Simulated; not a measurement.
# Tb2Ga2, r2SCAN: a self-consistent calculation at fixed positions

Program: an electronic-structure code (development build), plane waves with its own PAW datasets. The cell is a known structure type with other elements put in, at an estimated volume. It was generated, and needn't be a real material.

## Input

Lengths are in Å, energies in eV and positions fractional. Keys for the starting density, mixing and convergence are left out.

```yaml
crystal:
  lattice:
    - [4.34928, 0.0, 0.0]
    - [2.17464, -5.517703, 0.0]
    - [0.0, 0.0, -4.211946]
  atoms:
    - { symbol: Tb, position: [0.138, 0.724, 0.75] }
    - { symbol: Tb, position: [0.862, 0.276, 0.25] }
    - { symbol: Ga, position: [0.417, 0.166, 0.75] }
    - { symbol: Ga, position: [0.583, 0.834, 0.25] }
kpoints:
  mp_grid: { grid: [5, 3, 4], shift: [0.5, 0.0, 0.5] }
magnetization:
  spin_polarized: false
scf:
  occupations: { method: fermi_dirac }
  lower_state_search: standard
hamiltonian:
  pseudopotentials: { kind: paw }
  xc: r2scan
basis:
  ecutwfc: 500
```

## Result

- Free energy: -27485.7307 eV per cell, -6871.4327 eV per atom (its zero depends on the PAW datasets)
- Energy extrapolated to zero smearing: -27485.6021 eV per cell
- Valence electrons: 64
- k-points at the start of the run: 30 (the crystal's symmetry wasn't imposed)
- Spin: not polarised

Electrons near each atom are the smooth valence density's integral over a sphere (radii in Å: Tb 1.40, Ga 1.40). The spheres may overlap, only waves up to 11 Å⁻¹ are summed, and the values aren't ionic charges.

| Atom | Electrons |
|---|---|
| Tb 1 | 16.73 |
| Tb 2 | 16.73 |
| Ga 3 | 12.10 |
| Ga 4 | 12.10 |

Long-wave Fourier components of the smooth valence density, as its integral over the cell times exp(-iG·r), in electrons:

| h k l | d, Å | Re | Im |
|---|---|---|---|
| 0 1 0 | 5.518 | 6.51 | 0.00 |
| 1 0 0 | 4.046 | -0.11 | 0.00 |
| 1 1 0 | 4.046 | -0.12 | 0.00 |
| 0 1 1 | 3.348 | -7.80 | 0.00 |
| 0 1 -1 | 3.348 | 7.80 | 0.00 |
| 1 0 1 | 2.918 | 26.2 | 0.00 |
| 1 0 -1 | 2.918 | -26.2 | 0.00 |
| 1 1 1 | 2.918 | -26.2 | 0.00 |
| 1 1 -1 | 2.918 | 26.2 | 0.00 |
| 1 2 0 | 2.809 | -18.9 | 0.00 |
| 1 -1 0 | 2.809 | -18.9 | 0.00 |
| 0 2 0 | 2.759 | -29.3 | 0.00 |
| 1 -1 1 | 2.337 | 24.9 | 0.00 |
| 1 -1 -1 | 2.337 | -24.9 | 0.00 |

This state isn't known to be the ground state.
